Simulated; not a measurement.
# NbS2, RPBE: a self-consistent calculation at fixed positions

Program: an electronic-structure code (development build), plane waves with its own PAW datasets. The cell is a known structure type with other elements put in, then strained and with its atoms displaced. It was generated, and needn't be a real material.

## Input

Lengths are in Å, energies in eV and positions fractional. Keys for the starting density, mixing and convergence are left out.

```yaml
crystal:
  lattice:
    - [3.383844, 0.036763, 0.011229]
    - [-1.660084, 2.979719, 0.049402]
    - [0.019643, 0.111126, 5.898598]
  atoms:
    - { symbol: Nb, position: [0.921925, 0.993802, 0.960897] }
    - { symbol: S, position: [0.357348, 0.692647, 0.261203] }
    - { symbol: S, position: [0.641764, 0.356085, 0.744006] }
kpoints:
  mp_grid: { grid: [6, 6, 3], shift: [0.0, 0.5, 0.0] }
magnetization:
  spin_polarized: false
scf:
  occupations: { method: fermi_dirac, width: 0.0191 }
  lower_state_search: "off"
hamiltonian:
  pseudopotentials: { kind: paw }
  xc: rpbe
basis:
  ecutwfc: 420
```

## Result

- Free energy: -6372.4368 eV per cell, -2124.1456 eV per atom (its zero depends on the PAW datasets)
- Energy extrapolated to zero smearing: -6372.4345 eV per cell
- Valence electrons: 25
- k-points at the start of the run: 54
- Spin: not polarised

Electrons near each atom are the smooth valence density's integral over a sphere (radii in Å: Nb 1.40, S 1.32). The spheres may overlap, only waves up to 11 Å⁻¹ are summed, and the values aren't ionic charges.

| Atom | Electrons |
|---|---|
| Nb 1 | 11.53 |
| S 2 | 5.26 |
| S 3 | 5.66 |

Long-wave Fourier components of the smooth valence density, as the integral over the cell of the density times exp(-iG·r), in electrons:

| h k l | d, Å | Re | Im |
|---|---|---|---|
| 0 0 1 | 5.896 | 9.80 | 2.56 |
| 0 1 0 | 2.996 | 4.20 | 0.65 |
| 1 0 0 | 2.973 | 2.64 | 3.20 |
| 0 0 2 | 2.948 | 0.74 | 3.30 |
| 1 -1 0 | 2.920 | 4.04 | 2.57 |
| 0 1 1 | 2.712 | 9.54 | 1.03 |
| 1 0 1 | 2.680 | 1.15 | 4.06 |
| 0 1 -1 | 2.632 | 2.21 | -0.68 |
| 1 0 -1 | 2.630 | 8.76 | 1.50 |
| 1 -1 -1 | 2.630 | 1.98 | 0.58 |
| 1 -1 1 | 2.603 | 8.00 | 4.14 |
| 0 1 2 | 2.141 | 4.60 | 2.00 |
| 1 0 2 | 2.119 | 3.68 | 3.37 |
| 1 -1 -2 | 2.088 | 4.81 | 0.06 |

This state isn't known to be the ground state.
